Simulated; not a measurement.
# Fe2Br2O2, a composed functional: a self-consistent calculation at fixed positions

Program: an electronic-structure code (development build), plane waves with its own PAW datasets. The cell is a known structure type with other elements put in, at an estimated volume. It was generated, and needn't be a real material.

## Input

Lengths are in Å, energies in eV and positions fractional. Keys for the starting density, mixing and convergence are left out.

```yaml
crystal:
  lattice:
    - [3.571006, 0.0, 0.0]
    - [0.0, 3.571006, 0.0]
    - [0.0, 0.0, 6.85504]
  atoms:
    - { symbol: Fe, position: [0.0, 0.5, 0.1789] }
    - { symbol: Fe, position: [0.5, 0.0, 0.8211] }
    - { symbol: Br, position: [0.0, 0.5, 0.6183] }
    - { symbol: Br, position: [0.5, 0.0, 0.3817] }
    - { symbol: O, position: [0.0, 0.0, 0.0] }
    - { symbol: O, position: [0.5, 0.5, 0.0] }
kpoints:
  mp_grid: { grid: [3, 3, 2], shift: [0, 0, 0] }
magnetization:
  spin_polarized: false
scf:
  occupations: { method: fermi_dirac }
hamiltonian:
  pseudopotentials: { kind: paw }
  xc: { preset: r2scan0, exx: 0.267 }
basis:
  ecutwfc: 500
```

## Result

The hybrid ran on the mesh above. Its free energy and density were then corrected to a 5×5×3 mesh, by adding the change that an r2SCAN run showed between the two meshes.

- Free energy: -15678.0763 eV per cell, -2613.0127 eV per atom (its zero depends on the PAW datasets)
- Valence electrons: 58
- k-points at the start of the run: 6
- Spin: not polarised

Electrons near each atom are the smooth valence density's integral over a sphere (radii in Å: Fe 1.40, Br 1.40, O 0.95). The spheres may overlap, only waves up to 11 Å⁻¹ are summed, and the values aren't ionic charges.

| Atom | Electrons |
|---|---|
| Fe 1 | 15.05 |
| Fe 2 | 15.05 |
| Br 3 | 6.18 |
| Br 4 | 6.18 |
| O 5 | 5.52 |
| O 6 | 5.52 |

Long-wave Fourier components of the smooth valence density, as its integral over the cell times exp(-iG·r), in electrons:

| h k l | d, Å | Re | Im |
|---|---|---|---|
| 0 0 1 | 6.855 | 15.4 | 0.00 |
| 0 0 2 | 3.428 | -4.92 | 0.00 |
| 0 1 1 | 3.167 | 0.00 | 16.5 |
| 0 1 -1 | 3.167 | 0.00 | -16.5 |
| 1 0 1 | 3.167 | 0.00 | -16.5 |
| 1 0 -1 | 3.167 | 0.00 | 16.5 |
| 1 1 0 | 2.525 | -16.3 | 0.00 |
| 1 -1 0 | 2.525 | -16.3 | 0.00 |
| 0 1 2 | 2.473 | 0.00 | 19.3 |
| 0 1 -2 | 2.473 | 0.00 | -19.3 |
| 1 0 2 | 2.473 | 0.00 | -19.3 |
| 1 0 -2 | 2.473 | 0.00 | 19.3 |
| 1 1 1 | 2.369 | 1.29 | 0.00 |
| 1 1 -1 | 2.369 | 1.29 | 0.00 |

This state isn't known to be the ground state.
